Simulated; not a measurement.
# BiSe2, PBE: a self-consistent calculation at fixed positions

Program: an electronic-structure code (development build), plane waves with its own PAW datasets. The cell is a crystal's, with a point defect. It was generated, and needn't be a real material.

## Input

Lengths are in Å, energies in eV and positions fractional. Keys for the starting density, mixing and convergence are left out.

```yaml
crystal:
  lattice:
    - [3.119877, 2.803606, -0.021534]
    - [3.08436, -2.766282, 0.048773]
    - [0.957475, 0.14322, -11.114763]
  atoms:
    - { symbol: Bi, position: [0.785538, 0.777899, 0.343784] }
    - { symbol: Se, position: [0.751154, 0.726281, 0.604568] }
    - { symbol: Se, position: [0.263632, 0.300438, 0.413317] }
kpoints:
  mp_grid: { grid: [4, 5, 2], shift: [0.5, 0.0, 0.5] }
magnetization:
  spin_polarized: false
scf:
  occupations: { method: fermi_dirac }
  lower_state_search: "off"
hamiltonian:
  pseudopotentials: { kind: paw }
  xc: pbe
basis:
  ecutwfc: 420
```

## Result

- Free energy: -23333.6784 eV per cell, -7777.8928 eV per atom (its zero depends on the PAW datasets)
- Energy extrapolated to zero smearing: -23333.6202 eV per cell
- Valence electrons: 47
- k-points at the start of the run: 20
- Spin: not polarised

Electrons near each atom are the smooth valence density's integral over a sphere (radii in Å: Bi 1.40, Se 1.40). The spheres may overlap, only waves up to 11 Å⁻¹ are summed, and the values aren't ionic charges.

| Atom | Electrons |
|---|---|
| Bi 1 | 12.63 |
| Se 2 | 14.61 |
| Se 3 | 14.82 |

Long-wave Fourier components of the smooth valence density, as its integral over the cell times exp(-iG·r), in electrons:

| h k l | d, Å | Re | Im |
|---|---|---|---|
| 0 0 1 | 11.116 | -33.4 | -10.2 |
| 0 0 2 | 5.558 | 5.53 | 9.95 |
| 1 0 0 | 4.159 | 1.26 | 9.95 |
| 0 1 0 | 4.117 | -4.10 | 10.4 |
| 1 0 1 | 3.993 | -6.48 | -5.84 |
| 0 1 1 | 3.906 | -1.78 | -5.51 |
| 0 1 -1 | 3.817 | 9.42 | -4.42 |
| 1 0 -1 | 3.805 | 5.71 | -3.31 |
| 0 0 3 | 3.705 | 14.9 | -2.68 |
| 1 0 2 | 3.454 | 12.5 | -4.84 |
| 0 1 2 | 3.366 | 10.2 | -5.55 |
| 0 1 -2 | 3.253 | -15.4 | -5.10 |
| 1 0 -2 | 3.219 | -14.5 | -6.18 |
| 1 1 0 | 3.092 | -28.5 | 5.95 |

This state isn't known to be the ground state.
